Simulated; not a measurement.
# F6PbCsMnK, r2SCAN: a self-consistent calculation at fixed positions

Program: an electronic-structure code (development build), plane waves with its own PAW datasets. The cell is a crystal's, with a point defect. It was generated, and needn't be a real material.

## Input

Lengths are in Å, energies in eV and positions fractional. Keys for the starting density, mixing and convergence are left out.

```yaml
crystal:
  lattice:
    - [0.03371, 5.927992, 0.043911]
    - [5.895844, 0.03371, 0.011667]
    - [2.956225, 2.948663, -4.268965]
  atoms:
    - { symbol: F, position: [0.158192, 0.266462, 0.58918] }
    - { symbol: F, position: [0.772709, 0.784892, 0.407786] }
    - { symbol: F, position: [0.225146, 0.21284, 0.015405] }
    - { symbol: F, position: [0.23906, 0.825663, 0.940527] }
    - { symbol: F, position: [0.786913, 0.771549, 0.001673] }
    - { symbol: F, position: [0.80514, 0.21409, 0.010852] }
    - { symbol: Pb, position: [0.252589, 0.741031, 0.542156] }
    - { symbol: Cs, position: [0.798494, 0.280397, 0.483755] }
    - { symbol: Mn, position: [0.022341, 0.019988, 0.997947] }
    - { symbol: K, position: [0.511696, 0.52098, 0.013424] }
kpoints:
  mp_grid: { grid: [4, 4, 4], shift: [0.0, 0.5, 0.0] }
magnetization:
  spin_polarized: false
scf:
  occupations: { method: gaussian, width: 0.0441 }
  lower_state_search: "off"
hamiltonian:
  pseudopotentials: { kind: paw }
  xc: r2scan
basis:
  ecutwfc: 500
```

## Result

- Free energy: -27915.8885 eV per cell, -2791.5888 eV per atom (its zero depends on the PAW datasets)
- Energy extrapolated to zero smearing: -27915.8789 eV per cell
- Valence electrons: 89
- k-points at the start of the run: 32
- Spin: not polarised

Electrons near each atom are the smooth valence density's integral over a sphere (radii in Å: F 0.96, Pb 1.40, Cs 1.40, Mn 1.40, K 1.40). The spheres may overlap, only waves up to 11 Å⁻¹ are summed, and the values aren't ionic charges.

| Atom | Electrons |
|---|---|
| F 1 | 6.81 |
| F 2 | 6.79 |
| F 3 | 6.81 |
| F 4 | 6.83 |
| F 5 | 6.76 |
| F 6 | 6.84 |
| Pb 7 | 11.75 |
| Cs 8 | 6.77 |
| Mn 9 | 17.37 |
| K 10 | 8.04 |

Long-wave Fourier components of the smooth valence density, as its integral over the cell times exp(-iG·r), in electrons:

| h k l | d, Å | Re | Im |
|---|---|---|---|
| 1 0 0 | 4.913 | 16.8 | -5.70 |
| 0 1 0 | 4.870 | 11.5 | 3.64 |
| 0 1 1 | 4.853 | 13.9 | -5.41 |
| 1 0 1 | 4.846 | 17.4 | 4.46 |
| 0 0 1 | 4.296 | 18.2 | 2.72 |
| 1 1 1 | 4.204 | 16.7 | -0.87 |
| 1 -1 0 | 4.156 | 16.9 | 4.90 |
| 1 1 0 | 3.025 | 15.3 | -8.42 |
| 1 -1 -1 | 2.999 | 19.7 | 0.01 |
| 1 1 2 | 2.985 | 15.8 | -7.76 |
| 1 -1 1 | 2.976 | 18.5 | -9.24 |
| 2 0 1 | 2.964 | 15.2 | -0.32 |
| 0 2 1 | 2.948 | 14.0 | -8.58 |
| 1 0 -1 | 2.594 | -3.13 | 1.20 |

This state isn't known to be the ground state.
